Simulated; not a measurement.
# IRbCl2, r2SCAN: a self-consistent calculation at fixed positions

Program: an electronic-structure code (development build), plane waves with its own PAW datasets. The cell is a known structure type with other elements put in, at an estimated volume. It was generated, and needn't be a real material.

## Input

Lengths are in Å, energies in eV and positions fractional. Keys for the starting density, mixing and convergence are left out.

```yaml
crystal:
  lattice:
    - [5.469671, 0.0, 0.0]
    - [1.810512, 5.161333, 0.0]
    - [1.810512, 1.283567, 4.999183]
  atoms:
    - { symbol: I, position: [0.5, 0.5, 0.5] }
    - { symbol: Rb, position: [0.0, 0.0, 0.0] }
    - { symbol: Cl, position: [0.2913, 0.2913, 0.2913] }
    - { symbol: Cl, position: [0.7087, 0.7087, 0.7087] }
kpoints:
  mp_grid: { grid: [4, 4, 4], shift: [0.5, 0.5, 0.5] }
magnetization:
  spin_polarized: false
scf:
  occupations: { method: fermi_dirac, width: 0.0598 }
  lower_state_search: "off"
hamiltonian:
  pseudopotentials: { kind: paw }
  xc: r2scan
basis:
  ecutwfc: 500
```

## Result

- Free energy: -12978.0475 eV per cell, -3244.5119 eV per atom (its zero depends on the PAW datasets)
- Energy extrapolated to zero smearing: -12978.0475 eV per cell
- Valence electrons: 40
- k-points at the start of the run: 10
- Spin: not polarised

Electrons near each atom are the smooth valence density's integral over a sphere (radii in Å: I 1.40, Rb 1.40, Cl 1.28). The spheres may overlap, only waves up to 11 Å⁻¹ are summed, and the values aren't ionic charges.

| Atom | Electrons |
|---|---|
| I 1 | 14.98 |
| Rb 2 | 7.43 |
| Cl 3 | 6.19 |
| Cl 4 | 6.19 |

Long-wave Fourier components of the smooth valence density, as the integral over the cell of the density times exp(-iG·r), in electrons:

| h k l | d, Å | Re | Im |
|---|---|---|---|
| 0 0 1 | 4.999 | -10.1 | 0.00 |
| 0 1 0 | 4.999 | -10.1 | 0.00 |
| 1 0 0 | 4.999 | -10.1 | 0.00 |
| 0 1 1 | 4.078 | 9.61 | 0.00 |
| 1 0 1 | 4.078 | 9.61 | 0.00 |
| 1 1 0 | 4.078 | 9.61 | 0.00 |
| 1 1 1 | 4.071 | -0.08 | 0.00 |
| 1 0 -1 | 3.163 | 22.2 | 0.00 |
| 0 1 -1 | 3.163 | 22.2 | 0.00 |
| 1 -1 0 | 3.163 | 22.2 | 0.00 |
| 1 -1 -1 | 2.673 | -6.82 | 0.00 |
| 1 1 -1 | 2.673 | -6.82 | 0.00 |
| 1 -1 1 | 2.673 | -6.82 | 0.00 |
| 1 1 2 | 2.667 | 15.8 | 0.00 |

This state isn't known to be the ground state.
